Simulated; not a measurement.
# Cu2As2Te2, a composed functional: a self-consistent calculation at fixed positions

Program: an electronic-structure code (development build), plane waves with its own PAW datasets. The cell is a known structure type with other elements put in, at an estimated volume. It was generated, and needn't be a real material.

## Input

Lengths are in Å, energies in eV and positions fractional. Keys for the starting density, mixing and convergence are left out.

```yaml
crystal:
  lattice:
    - [0.0, 5.180467, 0.0]
    - [3.526282, 0.0, 0.0]
    - [1.763141, 2.590234, -6.313358]
  atoms:
    - { symbol: Cu, position: [0.11847, 0.61847, 0.76306], spin: 1.0 }
    - { symbol: Cu, position: [0.88153, 0.38153, 0.23694], spin: -1.0 }
    - { symbol: As, position: [0.25672, 0.0, 0.0], spin: 0.0 }
    - { symbol: As, position: [0.74328, 0.0, 0.0], spin: 0.0 }
    - { symbol: Te, position: [0.29073, 0.29073, 0.41854], spin: 0.0 }
    - { symbol: Te, position: [0.70927, 0.70927, 0.58146], spin: 0.0 }
kpoints:
  mp_grid: { grid: [2, 3, 2], shift: [0, 0, 0] }
magnetization:
  spin_polarized: true
scf:
  occupations: { method: methfessel_paxton, width: 0.0152 }
hamiltonian:
  pseudopotentials: { kind: paw }
  xc:
    exchange: pbe
    correlation: pbe
    exx: { coeff: 0.169, omega: 0.255 }
basis:
  ecutwfc: 420
```

## Result

The hybrid ran on the mesh above. Its free energy and density were then corrected to a 4×5×3 mesh, by adding the change that a PBE run showed between the two meshes.

- Free energy: -36926.5082 eV per cell, -6154.4180 eV per atom (its zero depends on the PAW datasets)
- Valence electrons: 100
- k-points at the start of the run: 6
- Spin: collinear
- Total spin moment of the cell: about 0.0 μB

Electrons near each atom are the smooth valence density's integral over a sphere (radii in Å: Cu 1.40, As 1.40, Te 1.40). The spheres may overlap, only waves up to 11 Å⁻¹ are summed, and the values aren't ionic charges. The spin moments are the program's own, from other spheres that don't overlap.

| Atom | Electrons | Spin moment, μB |
|---|---|---|
| Cu 1 | 18.49 | -0.01 |
| Cu 2 | 18.49 | -0.01 |
| As 3 | 13.95 | -0.05 |
| As 4 | 13.95 | -0.05 |
| Te 5 | 14.01 | 0.01 |
| Te 6 | 14.01 | 0.01 |

Long-wave Fourier components of the smooth valence density, as its integral over the cell times exp(-iG·r), in electrons:

| h k l | d, Å | Re | Im |
|---|---|---|---|
| 0 0 1 | 6.313 | 5.63 | 0.00 |
| 1 0 0 | 4.793 | 17.5 | 0.00 |
| 1 0 1 | 4.793 | 17.5 | 0.00 |
| 0 1 0 | 3.396 | -6.27 | 0.00 |
| 0 1 1 | 3.396 | -6.25 | 0.00 |
| 1 0 -1 | 3.267 | -5.52 | 0.00 |
| 1 0 2 | 3.267 | -5.52 | 0.00 |
| 0 0 2 | 3.157 | 1.28 | 0.00 |
| 1 -1 0 | 2.915 | -11.4 | 0.00 |
| 1 1 1 | 2.915 | -11.3 | 0.00 |
| 0 1 2 | 2.703 | 47.3 | 0.00 |
| 0 1 -1 | 2.703 | 47.3 | 0.00 |
| 1 1 0 | 2.647 | -17.5 | 0.00 |
| 1 1 2 | 2.647 | -17.5 | 0.00 |

This state isn't known to be the ground state.
